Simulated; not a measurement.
# La2Ru2As2O2, r2SCAN +U with spin-orbit coupling: a self-consistent calculation at fixed positions

Program: an electronic-structure code (development build), plane waves with its own PAW datasets. The cell is a known structure type with other elements put in, then strained and with its atoms displaced. It was generated, and needn't be a real material.

## Input

Lengths are in Å, energies in eV and positions fractional. Keys for the starting density, mixing and convergence are left out.

```yaml
crystal:
  lattice:
    - [4.05831, 1.6e-05, -0.00022]
    - [1.6e-05, 4.058136, 1.4e-05]
    - [-0.000476, 3.1e-05, 8.790339]
  atoms:
    - { symbol: La, position: [0.293655, 0.221224, 0.144455] }
    - { symbol: La, position: [0.700849, 0.721603, 0.853046] }
    - { symbol: Ru, position: [0.75524, 0.23576, 0.49409], spin: 2, spin_axis: [-5.0e-05, 0.0, 1.0] }
    - { symbol: Ru, position: [0.246301, 0.757423, 0.50726], spin: 2, spin_axis: [-5.0e-05, 0.0, 1.0] }
    - { symbol: As, position: [0.233147, 0.205181, 0.652261] }
    - { symbol: As, position: [0.767233, 0.772008, 0.365301] }
    - { symbol: O, position: [0.785986, 0.285155, 0.989926] }
    - { symbol: O, position: [0.264822, 0.71976, 0.005957] }
kpoints:
  mp_grid: { grid: [5, 5, 2], shift: [0.0, 0.0, 0.5] }
magnetization:
  noncollinear: true
  spin_orbit: true
scf:
  occupations: { method: fermi_dirac }
hamiltonian:
  pseudopotentials: { kind: paw_fr }
  xc: r2scan
  hubbard:
    projectors: all-electron-ortho-atomic
    sites: [{ species: Ru, l: d, u_eff: 3.19 }]
basis:
  ecutwfc: 500
```

## Result

- Free energy: -35134.4908 eV per cell, -4391.8114 eV per atom (its zero depends on the PAW datasets)
- Energy extrapolated to zero smearing: -35134.4577 eV per cell
- Valence electrons: 96
- k-points at the start of the run: 50
- Spin: spinor wavefunctions, with every site's spin moment under 0.01 μB

Electrons near each atom are the smooth valence density's integral over a sphere (radii in Å: La 1.40, Ru 1.40, As 1.40, O 0.95). The spheres may overlap, only waves up to 11 Å⁻¹ are summed, and the values aren't ionic charges.

| Atom | Electrons |
|---|---|
| La 1 | 8.20 |
| La 2 | 8.33 |
| Ru 3 | 15.62 |
| Ru 4 | 15.64 |
| As 5 | 14.61 |
| As 6 | 14.80 |
| O 7 | 5.74 |
| O 8 | 5.75 |

Eigenvalues of the Hubbard occupation matrices (spin and orbital together):

- Ru 3 4d: 0.67 0.67 0.75 0.75 0.77 0.77 0.79 0.79 0.84 0.84
- Ru 4 4d: 0.68 0.68 0.74 0.74 0.77 0.77 0.80 0.80 0.84 0.84

Long-wave Fourier components of the smooth valence density, as its integral over the cell times exp(-iG·r), in electrons:

| h k l | d, Å | Re | Im |
|---|---|---|---|
| 0 0 1 | 8.790 | -24.3 | 1.36 |
| 0 0 2 | 4.395 | 26.9 | 0.67 |
| 1 0 0 | 4.058 | 0.43 | -0.15 |
| 0 1 0 | 4.058 | 4.46 | 0.45 |
| 1 0 -1 | 3.685 | -13.3 | -1.15 |
| 0 1 1 | 3.684 | 1.96 | -1.38 |
| 0 1 -1 | 3.684 | -15.0 | -1.02 |
| 1 0 1 | 3.684 | 6.54 | -1.18 |
| 1 0 -2 | 2.982 | 30.4 | 1.78 |
| 0 1 2 | 2.982 | -25.5 | -0.68 |
| 0 1 -2 | 2.982 | 22.3 | 4.59 |
| 1 0 2 | 2.982 | -27.9 | 2.04 |
| 0 0 3 | 2.930 | 0.78 | -2.55 |
| 1 1 0 | 2.870 | 1.57 | -3.91 |

This state isn't known to be the ground state.
